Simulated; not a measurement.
# Bi4O4Cl4, PBE: a self-consistent calculation at fixed positions

Program: an electronic-structure code (development build), plane waves with its own PAW datasets. The cell is strained, with displaced atoms. It was generated, and needn't be a real material.

## Input

Lengths are in Å, energies in eV and positions fractional. Keys for the starting density, mixing and convergence are left out.

```yaml
crystal:
  lattice:
    - [7.445495, 0.09353, 0.036877]
    - [0.046765, 3.865348, -0.027127]
    - [0.034934, -0.051394, 7.247362]
  atoms:
    - { symbol: Bi, position: [0.971756, 0.496134, 0.187873] }
    - { symbol: Bi, position: [0.546418, 0.584165, 0.13556] }
    - { symbol: Bi, position: [0.255664, 0.986581, 0.823437] }
    - { symbol: Bi, position: [0.762092, 0.955481, 0.840475] }
    - { symbol: O, position: [0.982797, 0.024929, 0.000121] }
    - { symbol: O, position: [0.511132, 0.943856, 0.984293] }
    - { symbol: O, position: [0.230537, 0.510629, 0.950158] }
    - { symbol: O, position: [0.757011, 0.449277, 0.987015] }
    - { symbol: Cl, position: [0.020102, 0.484836, 0.615099] }
    - { symbol: Cl, position: [0.459142, 0.53086, 0.645937] }
    - { symbol: Cl, position: [0.267462, 0.985697, 0.331374] }
    - { symbol: Cl, position: [0.72868, 0.949086, 0.362157] }
kpoints:
  mp_grid: { grid: [3, 5, 3], shift: [0.0, 0.0, 0.0] }
magnetization:
  spin_polarized: false
scf:
  occupations: { method: fermi_dirac }
  lower_state_search: "off"
hamiltonian:
  pseudopotentials: { kind: paw }
  xc: pbe
basis:
  ecutwfc: 420
```

## Result

- Free energy: -56172.3347 eV per cell, -4681.0279 eV per atom (its zero depends on the PAW datasets)
- Energy extrapolated to zero smearing: -56172.3347 eV per cell
- Valence electrons: 112
- k-points at the start of the run: 23
- Spin: not polarised

Electrons near each atom are the smooth valence density's integral over a sphere (radii in Å: Bi 1.40, O 0.95, Cl 1.28). The spheres may overlap, only waves up to 11 Å⁻¹ are summed, and the values aren't ionic charges.

| Atom | Electrons |
|---|---|
| Bi 1 | 12.64 |
| Bi 2 | 13.53 |
| Bi 3 | 12.85 |
| Bi 4 | 12.99 |
| O 5 | 5.75 |
| O 6 | 5.97 |
| O 7 | 5.70 |
| O 8 | 5.91 |
| Cl 9 | 6.23 |
| Cl 10 | 6.29 |
| Cl 11 | 6.21 |
| Cl 12 | 6.27 |

Long-wave Fourier components of the smooth valence density, as its integral over the cell times exp(-iG·r), in electrons:

| h k l | d, Å | Re | Im |
|---|---|---|---|
| 1 0 0 | 7.444 | 0.42 | 4.45 |
| 0 0 1 | 7.247 | 33.3 | 2.54 |
| 1 0 1 | 5.219 | 5.27 | 4.17 |
| 1 0 -1 | 5.167 | -8.94 | 7.31 |
| 0 1 0 | 3.864 | 0.50 | 10.2 |
| 2 0 0 | 3.722 | -2.43 | 0.66 |
| 0 0 2 | 3.623 | -2.45 | 4.13 |
| 1 1 0 | 3.465 | -4.66 | -9.88 |
| 0 1 -1 | 3.430 | 0.04 | -12.1 |
| 1 -1 0 | 3.395 | -0.72 | 6.38 |
| 0 1 1 | 3.390 | 2.40 | 17.9 |
| 2 0 1 | 3.324 | -4.02 | -19.1 |
| 2 0 -1 | 3.297 | 1.94 | 15.8 |
| 1 0 2 | 3.271 | 0.31 | 4.37 |

This state isn't known to be the ground state.
